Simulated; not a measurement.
# Si2F6NaMo, LDA +U: a self-consistent calculation at fixed positions

Program: an electronic-structure code (development build), plane waves with its own PAW datasets. The cell is a known structure type with other elements put in, at an estimated volume. It was generated, and needn't be a real material.

## Input

Lengths are in Å, energies in eV and positions fractional. Keys for the starting density, mixing and convergence are left out.

```yaml
crystal:
  lattice:
    - [0.0, 4.096165, 4.096165]
    - [4.096165, 0.0, 4.096165]
    - [4.096165, 4.096165, 0.0]
  atoms:
    - { symbol: Si, position: [0.25, 0.25, 0.25] }
    - { symbol: Si, position: [0.75, 0.75, 0.75] }
    - { symbol: F, position: [0.765, 0.235, 0.235] }
    - { symbol: F, position: [0.235, 0.765, 0.235] }
    - { symbol: F, position: [0.235, 0.765, 0.765] }
    - { symbol: F, position: [0.765, 0.235, 0.765] }
    - { symbol: F, position: [0.235, 0.235, 0.765] }
    - { symbol: F, position: [0.765, 0.765, 0.235] }
    - { symbol: Na, position: [0.5, 0.5, 0.5] }
    - { symbol: Mo, position: [0.0, 0.0, 0.0], spin: 1.4 }
  symmetry: { detect: false, time_reversal: true }
kpoints:
  mp_grid: { grid: [4, 4, 4], shift: [0.0, 0.0, 0.0] }
magnetization:
  spin_polarized: true
scf:
  occupations: { method: gaussian, width: 0.0444 }
hamiltonian:
  pseudopotentials: { kind: paw }
  xc: lda
  hubbard:
    projectors: all-electron-ortho-atomic
    sites: [{ species: Mo, l: d, u_eff: 1.1 }, { species: F, l: p, u_eff: 0.0 }]
    v: [{ species: [Mo, F], l: [d, p], v: 1.53, r_cut: 2.31 }]
basis:
  ecutwfc: 420
```

## Result

- Free energy: -12286.6680 eV per cell, -1228.6668 eV per atom (its zero depends on the PAW datasets)
- Energy extrapolated to zero smearing: -12286.6652 eV per cell
- Valence electrons: 73
- k-points at the start of the run: 36
- Spin: collinear
- Total spin moment of the cell: about 3.3 μB

Electrons near each atom are the smooth valence density's integral over a sphere (radii in Å: Si 1.40, F 0.96, Na 1.40, Mo 1.40). The spheres may overlap, only waves up to 11 Å⁻¹ are summed, and the values aren't ionic charges. The spin moments are the program's own, from other spheres that don't overlap.

| Atom | Electrons | Spin moment, μB |
|---|---|---|
| Si 1 | 2.49 | 0.27 |
| Si 2 | 2.49 | 0.27 |
| F 3 | 6.71 | 0.06 |
| F 4 | 6.70 | 0.04 |
| F 5 | 6.71 | 0.06 |
| F 6 | 6.70 | 0.04 |
| F 7 | 6.71 | 0.06 |
| F 8 | 6.71 | 0.06 |
| Na 9 | 8.70 | 0.00 |
| Mo 10 | 13.66 | 1.13 |

Long-wave Fourier components of the smooth valence density, as its integral over the cell times exp(-iG·r), in electrons:

| h k l | d, Å | Re | Im |
|---|---|---|---|
| 0 0 1 | 4.730 | 6.39 | 0.00 |
| 0 1 0 | 4.730 | 6.38 | 0.00 |
| 1 0 0 | 4.730 | 6.39 | 0.00 |
| 1 1 1 | 4.730 | 6.38 | 0.00 |
| 0 1 1 | 4.096 | 26.0 | 0.00 |
| 1 0 1 | 4.096 | 26.0 | 0.00 |
| 1 1 0 | 4.096 | 26.0 | 0.00 |
| 0 1 -1 | 2.896 | 5.31 | 0.00 |
| 1 0 -1 | 2.896 | 5.28 | 0.00 |
| 1 1 2 | 2.896 | 5.31 | 0.00 |
| 1 2 1 | 2.896 | 5.24 | 0.00 |
| 1 -1 0 | 2.896 | 5.31 | 0.00 |
| 2 1 1 | 2.896 | 5.31 | 0.00 |
| 0 1 2 | 2.470 | -0.80 | 0.00 |

This state isn't known to be the ground state.
